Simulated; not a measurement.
# Bi2Ba2S8B2, r2SCAN: a self-consistent calculation at fixed positions

Program: an electronic-structure code (development build), plane waves with its own PAW datasets. The cell is strained, with displaced atoms. It was generated, and needn't be a real material.

## Input

Lengths are in Å, energies in eV and positions fractional. Keys for the starting density, mixing and convergence are left out.

```yaml
crystal:
  lattice:
    - [0.004367, 6.452313, -0.002397]
    - [7.763194, -3.220917, 0.004254]
    - [1.572427, 0.003905, -7.641712]
  atoms:
    - { symbol: Bi, position: [0.453742, 0.888841, 0.268554] }
    - { symbol: Bi, position: [0.535461, 0.07225, 0.755105] }
    - { symbol: Ba, position: [0.802727, 0.627803, 0.699865] }
    - { symbol: Ba, position: [0.176418, 0.326582, 0.31302] }
    - { symbol: S, position: [0.344077, 0.710309, 0.53742] }
    - { symbol: S, position: [0.659465, 0.31303, 0.460263] }
    - { symbol: S, position: [0.99936, 0.911442, 0.341439] }
    - { symbol: S, position: [0.025733, 0.074296, 0.682598] }
    - { symbol: S, position: [0.59241, 0.710458, 0.100078] }
    - { symbol: S, position: [0.861701, 0.266057, 0.952053] }
    - { symbol: S, position: [0.414572, 0.306815, 0.919155] }
    - { symbol: S, position: [0.072027, 0.704603, 0.064831] }
    - { symbol: B, position: [0.901649, 0.783846, 0.153246] }
    - { symbol: B, position: [0.107677, 0.184802, 0.846294] }
kpoints:
  mp_grid: { grid: [3, 3, 3], shift: [0.0, 0.0, 0.0] }
magnetization:
  spin_polarized: false
scf:
  occupations: { method: fermi_dirac }
  lower_state_search: "off"
hamiltonian:
  pseudopotentials: { kind: paw }
  xc: r2scan
basis:
  ecutwfc: 500
```

## Result

- Free energy: -44323.4979 eV per cell, -3165.9641 eV per atom (its zero depends on the PAW datasets)
- Energy extrapolated to zero smearing: -44323.4979 eV per cell
- Valence electrons: 104
- k-points at the start of the run: 14
- Spin: not polarised

Electrons near each atom are the smooth valence density's integral over a sphere (radii in Å: Bi 1.40, Ba 1.40, S 1.32, B 1.15). The spheres may overlap, only waves up to 11 Å⁻¹ are summed, and the values aren't ionic charges.

| Atom | Electrons |
|---|---|
| Bi 1 | 12.82 |
| Bi 2 | 12.55 |
| Ba 3 | 7.29 |
| Ba 4 | 7.28 |
| S 5 | 5.42 |
| S 6 | 5.20 |
| S 7 | 5.41 |
| S 8 | 5.61 |
| S 9 | 5.45 |
| S 10 | 5.23 |
| S 11 | 5.33 |
| S 12 | 5.59 |
| B 13 | 3.20 |
| B 14 | 2.96 |

Long-wave Fourier components of the smooth valence density, as the integral over the cell of the density times exp(-iG·r), in electrons:

| h k l | d, Å | Re | Im |
|---|---|---|---|
| 0 0 1 | 7.642 | -0.38 | -0.52 |
| 0 1 0 | 7.607 | 14.9 | 2.09 |
| 0 1 1 | 6.032 | 14.2 | -0.21 |
| 1 0 0 | 5.943 | -10.8 | 0.62 |
| 1 -1 0 | 5.938 | -9.11 | -1.22 |
| 0 1 -1 | 4.919 | -17.7 | -2.47 |
| 1 0 1 | 4.883 | -9.24 | 1.36 |
| 1 -1 -1 | 4.876 | -9.53 | 0.04 |
| 1 -1 1 | 4.521 | 11.9 | -1.16 |
| 1 0 -1 | 4.521 | 12.1 | 3.29 |
| 1 1 0 | 3.989 | -8.96 | -3.90 |
| 1 -2 0 | 3.985 | -12.4 | 5.44 |
| 0 0 2 | 3.821 | -16.4 | 3.15 |
| 0 2 0 | 3.803 | -12.7 | 1.14 |

This state isn't known to be the ground state.
